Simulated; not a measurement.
# NdCe, PBE: a self-consistent calculation at fixed positions

Program: an electronic-structure code (development build), plane waves with its own PAW datasets. The cell is a known structure type with other elements put in, at an estimated volume. It was generated, and needn't be a real material.

## Input

Lengths are in Å, energies in eV and positions fractional. Keys for the starting density, mixing and convergence are left out.

```yaml
crystal:
  lattice:
    - [4.24945263, 0.0, 0.0]
    - [0.0, 4.24945263, 0.0]
    - [0.0, 0.0, 4.24945263]
  atoms:
    - { symbol: Nd, position: [0.0, 0.0, 0.0], spin: 3.0 }
    - { symbol: Ce, position: [0.5, 0.5, 0.5], spin: 1.0 }
kpoints:
  mp_grid: { grid: [4, 4, 4], shift: [0.0, 0.0, 0.0] }
magnetization:
  spin_polarized: true
scf:
  occupations: { method: methfessel_paxton, width: 0.2819 }
hamiltonian:
  pseudopotentials: { kind: paw }
  xc: pbe
basis:
  ecutwfc: 420
```

## Result

- Free energy: -13905.9573 eV per cell, -6952.9786 eV per atom (its zero depends on the PAW datasets)
- Energy extrapolated to zero smearing: -13905.9733 eV per cell
- Valence electrons: 26
- k-points at the start of the run: 36 (the crystal's symmetry wasn't imposed)
- Spin: collinear
- Total spin moment of the cell: about 6.0 μB

Electrons near each atom are the smooth valence density's integral over a sphere (radii in Å: Nd 1.40, Ce 1.40). The spheres may overlap, only waves up to 11 Å⁻¹ are summed, and the values aren't ionic charges. The spin moments are the program's own, from other spheres that don't overlap.

| Atom | Electrons | Spin moment, μB |
|---|---|---|
| Nd 1 | 11.56 | 3.79 |
| Ce 2 | 9.31 | 1.46 |

Long-wave Fourier components of the smooth valence density, as its integral over the cell times exp(-iG·r), in electrons:

| h k l | d, Å | Re | Im |
|---|---|---|---|
| 0 0 1 | 4.250 | 2.09 | 0.00 |
| 0 1 0 | 4.250 | 2.09 | 0.00 |
| 1 0 0 | 4.250 | 2.09 | 0.00 |
| 0 1 1 | 3.005 | 11.1 | 0.00 |
| 0 1 -1 | 3.005 | 11.1 | 0.00 |
| 1 0 1 | 3.005 | 11.1 | 0.00 |
| 1 0 -1 | 3.005 | 11.1 | 0.00 |
| 1 1 0 | 3.005 | 11.1 | 0.00 |
| 1 -1 0 | 3.005 | 11.1 | 0.00 |
| 1 1 1 | 2.453 | 1.89 | 0.00 |
| 1 1 -1 | 2.453 | 1.89 | 0.00 |
| 1 -1 1 | 2.453 | 1.89 | 0.00 |
| 1 -1 -1 | 2.453 | 1.88 | 0.00 |
| 0 0 2 | 2.125 | 5.90 | 0.00 |

This state isn't known to be the ground state. An open f shell has many self-consistent states, and a run often ends in a higher one.
